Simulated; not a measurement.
# BaMoP2O8Cr, PBE: a self-consistent calculation at fixed positions

Program: an electronic-structure code (development build), plane waves with its own PAW datasets. The cell is a crystal's, with a point defect. It was generated, and needn't be a real material.

## Input

Lengths are in Å, energies in eV and positions fractional. Keys for the starting density, mixing and convergence are left out.

```yaml
crystal:
  lattice:
    - [4.293557, 2.615615, -0.011241]
    - [4.347063, -2.698891, -0.069087]
    - [0.761302, -0.092005, -7.513676]
  atoms:
    - { symbol: Ba, position: [0.999792, 0.987535, 0.996317] }
    - { symbol: Mo, position: [0.001987, 0.99647, 0.495272] }
    - { symbol: P, position: [0.599141, 0.640322, 0.715938] }
    - { symbol: P, position: [0.383824, 0.360929, 0.297872] }
    - { symbol: O, position: [0.28123, 0.73878, 0.693912] }
    - { symbol: O, position: [0.226219, 0.718917, 0.311819] }
    - { symbol: O, position: [0.721389, 0.225085, 0.310552] }
    - { symbol: O, position: [0.745331, 0.300078, 0.69378] }
    - { symbol: O, position: [0.770084, 0.756927, 0.557758] }
    - { symbol: O, position: [0.211867, 0.259345, 0.445124] }
    - { symbol: O, position: [0.7048, 0.690205, 0.892629] }
    - { symbol: O, position: [0.319894, 0.328048, 0.110695] }
    - { symbol: Cr, position: [0.287222, 0.373779, 0.658775] }
kpoints:
  mp_grid: { grid: [4, 4, 3], shift: [0.5, 0.0, 0.0] }
magnetization:
  spin_polarized: false
scf:
  occupations: { method: fermi_dirac }
  lower_state_search: "off"
hamiltonian:
  pseudopotentials: { kind: paw }
  xc: pbe
basis:
  ecutwfc: 420
```

## Result

- Free energy: -20335.5414 eV per cell, -1564.2724 eV per atom (its zero depends on the PAW datasets)
- Energy extrapolated to zero smearing: -20335.3867 eV per cell
- Valence electrons: 96
- k-points at the start of the run: 24
- Spin: not polarised

Electrons near each atom are the smooth valence density's integral over a sphere (radii in Å: Ba 1.40, Mo 1.40, P 1.39, O 0.95, Cr 1.40). The spheres may overlap, only waves up to 11 Å⁻¹ are summed, and the values aren't ionic charges.

| Atom | Electrons |
|---|---|
| Ba 1 | 7.35 |
| Mo 2 | 13.19 |
| P 3 | 9.57 |
| P 4 | 9.48 |
| O 5 | 6.11 |
| O 6 | 5.86 |
| O 7 | 5.98 |
| O 8 | 5.90 |
| O 9 | 5.83 |
| O 10 | 5.99 |
| O 11 | 5.81 |
| O 12 | 5.87 |
| Cr 13 | 13.73 |

Long-wave Fourier components of the smooth valence density, as its integral over the cell times exp(-iG·r), in electrons:

| h k l | d, Å | Re | Im |
|---|---|---|---|
| 0 0 1 | 7.505 | -23.5 | 10.8 |
| 0 1 0 | 4.553 | -2.23 | -6.98 |
| 1 0 0 | 4.484 | 5.90 | -10.9 |
| 1 1 0 | 4.294 | 12.1 | 12.4 |
| 0 1 1 | 4.033 | -8.90 | -2.96 |
| 1 1 1 | 3.917 | 1.49 | -9.83 |
| 1 0 1 | 3.916 | -9.97 | 3.17 |
| 1 0 -1 | 3.785 | -2.55 | 9.05 |
| 0 1 -1 | 3.766 | 4.43 | 11.9 |
| 0 0 2 | 3.752 | 0.57 | -8.24 |
| 1 1 -1 | 3.562 | -9.98 | 0.36 |
| 0 1 2 | 3.012 | 8.95 | 10.8 |
| 1 1 2 | 2.993 | 2.32 | 1.08 |
| 1 0 2 | 2.934 | 5.21 | 7.71 |

This state isn't known to be the ground state.
